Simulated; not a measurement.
# YCl6LiRb2, PBE: a self-consistent calculation at fixed positions

Program: an electronic-structure code (development build), plane waves with its own PAW datasets. The cell is disordered. It was generated, and needn't be a real material.

## Input

Lengths are in Å, energies in eV and positions fractional. Keys for the starting density, mixing and convergence are left out.

```yaml
crystal:
  lattice:
    - [6.414069, -1.232284, -0.26496]
    - [1.630746, 6.719599, -0.914757]
    - [-0.790451, 0.053423, 6.747545]
  atoms:
    - { symbol: "Y", position: [0.798322, 0.293014, 0.48102] }
    - { symbol: Cl, position: [0.865831, 0.712963, 0.35265] }
    - { symbol: Cl, position: [0.132039, 0.502433, 0.811421] }
    - { symbol: Cl, position: [0.454196, 0.632536, 0.039267] }
    - { symbol: Cl, position: [0.327151, 0.180369, 0.466823] }
    - { symbol: Cl, position: [0.784008, 0.483932, 0.92598] }
    - { symbol: Cl, position: [0.285139, 0.15972, 0.832714] }
    - { symbol: Li, position: [0.125724, 0.354623, 0.157513] }
    - { symbol: Rb, position: [0.375365, 0.712389, 0.513923] }
    - { symbol: Rb, position: [0.80572, 0.96539, 0.964147] }
kpoints:
  mp_grid: { grid: [3, 3, 3], shift: [0.0, 0.0, 0.0] }
magnetization:
  spin_polarized: false
scf:
  occupations: { method: fermi_dirac }
  lower_state_search: "off"
hamiltonian:
  pseudopotentials: { kind: paw }
  xc: pbe
basis:
  ecutwfc: 420
```

## Result

- Free energy: -17072.9566 eV per cell, -1707.2957 eV per atom (its zero depends on the PAW datasets)
- Energy extrapolated to zero smearing: -17072.8293 eV per cell
- Valence electrons: 74
- k-points at the start of the run: 14
- Spin: not polarised

Electrons near each atom are the smooth valence density's integral over a sphere (radii in Å: Y 1.40, Cl 1.28, Li 1.40, Rb 1.40). The spheres may overlap, only waves up to 11 Å⁻¹ are summed, and the values aren't ionic charges.

| Atom | Electrons |
|---|---|
| Y 1 | 8.56 |
| Cl 2 | 6.15 |
| Cl 3 | 6.20 |
| Cl 4 | 6.18 |
| Cl 5 | 6.16 |
| Cl 6 | 6.16 |
| Cl 7 | 6.22 |
| Li 8 | 2.39 |
| Rb 9 | 7.45 |
| Rb 10 | 7.44 |

Long-wave Fourier components of the smooth valence density, as its integral over the cell times exp(-iG·r), in electrons:

| h k l | d, Å | Re | Im |
|---|---|---|---|
| 0 1 0 | 6.893 | -10.4 | -2.47 |
| 0 0 1 | 6.641 | -0.25 | 5.30 |
| 1 0 0 | 6.454 | 1.09 | 0.88 |
| 0 1 -1 | 5.168 | -7.03 | 5.29 |
| 1 0 -1 | 5.020 | -4.46 | 3.23 |
| 1 1 0 | 4.784 | -4.72 | -4.75 |
| 1 -1 0 | 4.641 | 0.01 | 3.85 |
| 0 1 1 | 4.473 | 3.50 | 3.07 |
| 1 1 -1 | 4.340 | -3.32 | 6.39 |
| 1 0 1 | 4.316 | 8.00 | 3.57 |
| 1 -1 -1 | 3.824 | 9.54 | 9.49 |
| 1 -1 1 | 3.785 | 8.25 | 3.23 |
| 1 1 1 | 3.544 | -3.30 | 1.79 |
| 0 2 0 | 3.446 | -6.10 | -7.55 |

This state isn't known to be the ground state.
